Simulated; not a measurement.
# Ti2Ge2Er2, PBEsol: a self-consistent calculation at fixed positions

Program: an electronic-structure code (development build), plane waves with its own PAW datasets. The cell matches entry 1532022 of the Crystallography Open Database, at 0.994 times its volume per atom.

## Input

Lengths are in Å, energies in eV and positions fractional. Keys for the starting density, mixing and convergence are left out.

```yaml
crystal:
  lattice:
    - [4.00269666, 0.0, 0.0]
    - [0.0, 4.00269666, 0.0]
    - [0.0, 0.0, 7.52786007]
  atoms:
    - { symbol: Ti, position: [0.75, 0.25, 0.0] }
    - { symbol: Ti, position: [0.25, 0.75, 0.0] }
    - { symbol: Ge, position: [0.25, 0.25, 0.2491] }
    - { symbol: Ge, position: [0.75, 0.75, 0.7509] }
    - { symbol: Er, position: [0.25, 0.25, 0.6569] }
    - { symbol: Er, position: [0.75, 0.75, 0.3431] }
kpoints:
  mp_grid: { grid: [5, 5, 3], shift: [0.5, 0.5, 0.0] }
magnetization:
  spin_polarized: false
scf:
  occupations: { method: cold, width: 0.137 }
  lower_state_search: "off"
hamiltonian:
  pseudopotentials: { kind: paw }
  xc: pbesol
basis:
  ecutwfc: 420
```

## Result

- Free energy: -37402.9141 eV per cell, -6233.8190 eV per atom (its zero depends on the PAW datasets)
- Energy extrapolated to zero smearing: -37402.9375 eV per cell
- Valence electrons: 96
- k-points at the start of the run: 12
- Spin: not polarised

Electrons near each atom are the smooth valence density's integral over a sphere (radii in Å: Ti 1.40, Ge 1.40, Er 1.40). The spheres may overlap, only waves up to 11 Å⁻¹ are summed, and the values aren't ionic charges.

| Atom | Electrons |
|---|---|
| Ti 1 | 10.95 |
| Ti 2 | 10.95 |
| Ge 3 | 13.19 |
| Ge 4 | 13.19 |
| Er 5 | 20.06 |
| Er 6 | 20.06 |

Long-wave Fourier components of the smooth valence density, as its integral over the cell times exp(-iG·r), in electrons:

| h k l | d, Å | Re | Im |
|---|---|---|---|
| 0 0 1 | 7.528 | -0.32 | 0.00 |
| 0 0 2 | 3.764 | -17.8 | 0.00 |
| 0 1 1 | 3.534 | 5.51 | 0.00 |
| 0 1 -1 | 3.534 | -5.51 | 0.00 |
| 1 0 1 | 3.534 | 5.51 | 0.00 |
| 1 0 -1 | 3.534 | -5.51 | 0.00 |
| 1 1 0 | 2.830 | -33.0 | 0.00 |
| 1 -1 0 | 2.830 | 33.0 | 0.00 |
| 0 1 2 | 2.742 | -25.3 | 0.00 |
| 0 1 -2 | 2.742 | 25.3 | 0.00 |
| 1 0 2 | 2.742 | -25.3 | 0.00 |
| 1 0 -2 | 2.742 | 25.3 | 0.00 |
| 1 1 1 | 2.649 | 27.6 | 0.00 |
| 1 1 -1 | 2.649 | 27.6 | 0.00 |

This state isn't known to be the ground state.
